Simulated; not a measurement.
# ZnAgF3LaIr3B2, r2SCAN: a self-consistent calculation at fixed positions

Program: an electronic-structure code (development build), plane waves with its own PAW datasets. The cell is a stack of two films. It was generated, and needn't be a real material.

## Input

Lengths are in Å, energies in eV and positions fractional. Keys for the starting density, mixing and convergence are left out.

```yaml
crystal:
  lattice:
    - [3.445858, 0.072411, 0.087863]
    - [-0.114149, -5.446823, 0.090919]
    - [0.210902, -0.13844, 8.359011]
  atoms:
    - { symbol: Zn, position: [0.368339, 0.63321, 0.285213] }
    - { symbol: Ag, position: [0.887523, 0.124104, 0.286632] }
    - { symbol: F, position: [0.902612, 0.642123, 0.287627] }
    - { symbol: F, position: [0.382801, 0.891059, 0.10026] }
    - { symbol: F, position: [0.382138, 0.396605, 0.079806] }
    - { symbol: La, position: [0.314131, 0.876783, 0.834393] }
    - { symbol: Ir, position: [0.798123, 0.142668, 0.599777] }
    - { symbol: Ir, position: [0.825042, 0.619923, 0.588211] }
    - { symbol: Ir, position: [0.806829, 0.366578, 0.849565] }
    - { symbol: B, position: [0.312389, 0.87614, 0.499675] }
    - { symbol: B, position: [0.317291, 0.378201, 0.689996] }
kpoints:
  mp_grid: { grid: [5, 4, 2], shift: [0.5, 0.5, 0.0] }
magnetization:
  spin_polarized: false
scf:
  occupations: { method: gaussian, width: 0.0825 }
  lower_state_search: "off"
hamiltonian:
  pseudopotentials: { kind: paw }
  xc: r2scan
basis:
  ecutwfc: 500
```

## Result

- Free energy: -55781.6997 eV per cell, -5071.0636 eV per atom (its zero depends on the PAW datasets)
- Energy extrapolated to zero smearing: -55781.6893 eV per cell
- Valence electrons: 120
- k-points at the start of the run: 20
- Spin: not polarised

Electrons near each atom are the smooth valence density's integral over a sphere (radii in Å: Zn 1.40, Ag 1.40, F 0.96, La 1.40, Ir 1.40, B 1.15). The spheres may overlap, only waves up to 11 Å⁻¹ are summed, and the values aren't ionic charges.

| Atom | Electrons |
|---|---|
| Zn 1 | 12.79 |
| Ag 2 | 17.94 |
| F 3 | 6.95 |
| F 4 | 6.76 |
| F 5 | 6.67 |
| La 6 | 8.39 |
| Ir 7 | 16.31 |
| Ir 8 | 16.22 |
| Ir 9 | 16.22 |
| B 10 | 2.66 |
| B 11 | 3.03 |

Long-wave Fourier components of the smooth valence density, as its integral over the cell times exp(-iG·r), in electrons:

| h k l | d, Å | Re | Im |
|---|---|---|---|
| 0 0 1 | 8.347 | -12.7 | -1.25 |
| 0 1 0 | 5.441 | -4.91 | -5.21 |
| 0 1 1 | 4.633 | 5.52 | -9.70 |
| 0 1 -1 | 4.487 | -11.1 | 1.62 |
| 0 0 2 | 4.174 | -19.7 | -4.82 |
| 1 0 0 | 3.440 | 9.61 | 21.5 |
| 0 1 2 | 3.369 | 2.70 | -1.45 |
| 0 1 -2 | 3.257 | -2.81 | 4.19 |
| 1 0 1 | 3.240 | -26.9 | -17.3 |
| 1 0 -1 | 3.124 | -0.68 | -19.3 |
| 1 -1 0 | 2.966 | -15.7 | 9.21 |
| 1 1 0 | 2.853 | 21.0 | -11.0 |
| 1 -1 1 | 2.818 | 14.6 | -14.1 |
| 0 0 3 | 2.782 | 5.81 | 29.1 |

This state isn't known to be the ground state.
